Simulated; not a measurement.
# P4C2Si2, a composed functional: a self-consistent calculation at fixed positions

Program: an electronic-structure code (development build), plane waves with its own PAW datasets. The cell is a known structure type with other elements put in, at an estimated volume, with no exact symmetry. It was generated, and needn't be a real material.

## Input

Lengths are in Å, energies in eV and positions fractional. Keys for the starting density, mixing and convergence are left out.

```yaml
crystal:
  lattice:
    - [0.06798982, 5.60324943, -0.05017613]
    - [5.5868565, 0.06798982, -0.00815131]
    - [2.83461426, 2.87988896, -4.99302769]
  atoms:
    - { symbol: P, position: [0.436894, 0.42036, 0.659666] }
    - { symbol: P, position: [0.642026, 0.083402, 0.243165] }
    - { symbol: P, position: [0.870264, 0.907794, 0.737044] }
    - { symbol: P, position: [0.178981, 0.598555, 0.25689] }
    - { symbol: C, position: [0.535416, 0.526689, 0.963646] }
    - { symbol: C, position: [0.264937, 0.749948, 0.488563] }
    - { symbol: Si, position: [0.989388, 0.991836, 0.99098] }
    - { symbol: Si, position: [0.788177, 0.234762, 0.509304] }
kpoints:
  mp_grid: { grid: [4, 4, 4], shift: [0.5, 0.0, 0.0] }
magnetization:
  spin_polarized: false
scf:
  occupations: { method: fermi_dirac }
  lower_state_search: "off"
hamiltonian:
  pseudopotentials: { kind: paw }
  xc: { exchange: { slater: 0.31, rpbe: 0.69 }, correlation: lyp }
basis:
  ecutwfc: 420
```

## Result

- Free energy: -4717.2577 eV per cell, -589.6572 eV per atom (its zero depends on the PAW datasets)
- Energy extrapolated to zero smearing: -4717.2041 eV per cell
- Valence electrons: 36
- k-points at the start of the run: 32
- Spin: not polarised

Electrons near each atom are the smooth valence density's integral over a sphere (radii in Å: P 1.39, C 1.06, Si 1.40). The spheres may overlap, only waves up to 11 Å⁻¹ are summed, and the values aren't ionic charges.

| Atom | Electrons |
|---|---|
| P 1 | 4.38 |
| P 2 | 4.46 |
| P 3 | 4.82 |
| P 4 | 4.35 |
| C 5 | 3.19 |
| C 6 | 3.31 |
| Si 7 | 3.44 |
| Si 8 | 3.82 |

Long-wave Fourier components of the smooth valence density, as its integral over the cell times exp(-iG·r), in electrons:

| h k l | d, Å | Re | Im |
|---|---|---|---|
| 0 0 1 | 4.963 | -2.17 | 0.31 |
| 1 0 1 | 4.916 | -1.94 | 2.27 |
| 0 1 1 | 4.873 | 0.69 | -0.07 |
| 0 1 0 | 4.862 | -0.43 | 1.89 |
| 1 0 0 | 4.841 | -1.90 | 0.82 |
| 1 1 1 | 4.004 | -0.17 | 0.87 |
| 1 -1 0 | 3.908 | 0.55 | 3.35 |
| 1 1 2 | 3.139 | 7.79 | -7.14 |
| 1 1 0 | 3.094 | 8.32 | 5.93 |
| 1 -1 1 | 3.086 | 6.80 | 6.69 |
| 1 -1 -1 | 3.055 | 4.24 | -7.80 |
| 1 0 2 | 2.871 | -1.01 | -1.07 |
| 0 1 2 | 2.850 | -2.93 | 0.78 |
| 0 1 -1 | 2.844 | -0.57 | -0.27 |

This state isn't known to be the ground state.
